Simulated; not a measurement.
# Ga4N4, r2SCAN: a self-consistent calculation at fixed positions

Program: an electronic-structure code (development build), plane waves with its own PAW datasets. The cell is strained, with displaced atoms. It was generated, and needn't be a real material.

## Input

Lengths are in Å, energies in eV and positions fractional. Keys for the starting density, mixing and convergence are left out.

```yaml
crystal:
  lattice:
    - [-3.923777, 0.008737, -0.008127]
    - [0.008127, 0.024173, 3.920746]
    - [1.957216, 3.939916, 1.988609]
  atoms:
    - { symbol: Ga, position: [0.748052, 0.220907, 0.539703] }
    - { symbol: Ga, position: [0.259254, 0.733277, 0.554269] }
    - { symbol: Ga, position: [0.035817, 0.501248, 0.98784] }
    - { symbol: Ga, position: [0.508004, 0.017543, 0.029194] }
    - { symbol: "N", position: [0.918108, 0.958519, 0.991648] }
    - { symbol: "N", position: [0.456442, 0.525459, 0.99878] }
    - { symbol: "N", position: [0.775293, 0.676102, 0.545286] }
    - { symbol: "N", position: [0.221352, 0.289784, 0.425323] }
kpoints:
  mp_grid: { grid: [5, 5, 5], shift: [0.0, 0.0, 0.5] }
magnetization:
  spin_polarized: false
scf:
  occupations: { method: fermi_dirac, width: 0.0223 }
  lower_state_search: "off"
hamiltonian:
  pseudopotentials: { kind: paw }
  xc: r2scan
basis:
  ecutwfc: 500
```

## Result

- Free energy: -16693.1315 eV per cell, -2086.6414 eV per atom (its zero depends on the PAW datasets)
- Energy extrapolated to zero smearing: -16693.1315 eV per cell
- Valence electrons: 72
- k-points at the start of the run: 63
- Spin: not polarised

Electrons near each atom are the smooth valence density's integral over a sphere (radii in Å: Ga 1.40, N 1.02). The spheres may overlap, only waves up to 11 Å⁻¹ are summed, and the values aren't ionic charges.

| Atom | Electrons |
|---|---|
| Ga 1 | 13.98 |
| Ga 2 | 13.80 |
| Ga 3 | 15.25 |
| Ga 4 | 13.61 |
| N 5 | 5.50 |
| N 6 | 5.63 |
| N 7 | 5.52 |
| N 8 | 5.38 |

Long-wave Fourier components of the smooth valence density, as its integral over the cell times exp(-iG·r), in electrons:

| h k l | d, Å | Re | Im |
|---|---|---|---|
| 0 0 1 | 3.932 | 1.32 | 4.41 |
| 0 1 1 | 3.526 | -2.38 | -1.44 |
| 1 0 0 | 3.517 | 0.10 | -0.77 |
| 1 0 -1 | 3.505 | 0.85 | -3.64 |
| 0 1 0 | 3.491 | -2.18 | 0.45 |
| 1 -1 -1 | 2.779 | 0.34 | 6.01 |
| 1 1 0 | 2.768 | -0.62 | 7.46 |
| 1 1 1 | 2.276 | -20.2 | 9.93 |
| 1 -1 -2 | 2.276 | -17.9 | -6.68 |
| 1 -1 0 | 2.264 | -20.6 | 5.11 |
| 1 1 -1 | 2.251 | -19.7 | -1.83 |
| 0 1 2 | 2.192 | 2.72 | -3.53 |
| 1 0 1 | 2.184 | -1.66 | 0.59 |
| 1 0 -2 | 2.175 | -2.33 | -3.78 |

This state isn't known to be the ground state.
